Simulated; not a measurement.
# CrH4, CAM-B3LYP: a self-consistent calculation at fixed positions

Program: an electronic-structure code (development build), plane waves with its own PAW datasets. The system is an isolated atom, molecule or cluster in a periodic box.

## Input

Lengths are in Å, energies in eV and positions fractional. Keys for the starting density, mixing and convergence are left out.

```yaml
crystal:
  lattice:
    - [9.319477, 0.0, 0.0]
    - [0.0, 9.319477, 0.0]
    - [0.0, 0.0, 9.319477]
  atoms:
    - { symbol: Cr, position: [0.5, 0.5, 0.5], spin: 3 }
    - { symbol: H, position: [0.606357799, 0.606357799, 0.606357799] }
    - { symbol: H, position: [0.606357799, 0.393642201, 0.393642201] }
    - { symbol: H, position: [0.393642201, 0.606357799, 0.393642201] }
    - { symbol: H, position: [0.393642201, 0.393642201, 0.606357799] }
kpoints:
  mp_grid: { grid: [1, 1, 1], shift: [0, 0, 0] }
magnetization:
  spin_polarized: true
scf:
  occupations: { method: fermi_dirac }
hamiltonian:
  pseudopotentials: { kind: paw }
  xc: cam_b3lyp
basis:
  ecutwfc: 420
```

## Result

- Free energy: -3443.5256 eV per cell, -688.7051 eV per atom (its zero depends on the PAW datasets)
- Valence electrons: 18
- k-points at the start of the run: 1
- Spin: collinear
- Total spin moment of the cell: about 2.0 μB

Electrons near each atom are the smooth valence density's integral over a sphere (radii in Å: Cr 1.40, H 0.66). The spheres may overlap, only waves up to 11 Å⁻¹ are summed, and the values aren't ionic charges. The spin moments are the program's own, from other spheres that don't overlap.

| Atom | Electrons | Spin moment, μB |
|---|---|---|
| Cr 1 | 13.12 | 2.17 |
| H 2 | 0.63 | -0.15 |
| H 3 | 0.63 | -0.15 |
| H 4 | 0.63 | -0.15 |
| H 5 | 0.63 | -0.15 |

Long-wave Fourier components of the smooth valence density, as its integral over the cell times exp(-iG·r), in electrons:

| h k l | d, Å | Re | Im |
|---|---|---|---|
| 0 0 1 | 9.319 | -16.2 | 0.00 |
| 0 1 0 | 9.319 | -16.2 | 0.00 |
| 1 0 0 | 9.319 | -16.2 | 0.00 |
| 0 1 1 | 6.590 | 14.8 | 0.00 |
| 0 1 -1 | 6.590 | 14.8 | 0.00 |
| 1 0 1 | 6.590 | 14.8 | 0.00 |
| 1 0 -1 | 6.590 | 14.8 | 0.00 |
| 1 1 0 | 6.590 | 14.8 | 0.00 |
| 1 -1 0 | 6.590 | 14.8 | 0.00 |
| 1 1 1 | 5.381 | -13.7 | -0.94 |
| 1 1 -1 | 5.381 | -13.7 | 0.94 |
| 1 -1 1 | 5.381 | -13.7 | 0.94 |
| 1 -1 -1 | 5.381 | -13.7 | -0.94 |
| 0 0 2 | 4.660 | 12.2 | 0.00 |

This state isn't known to be the ground state.
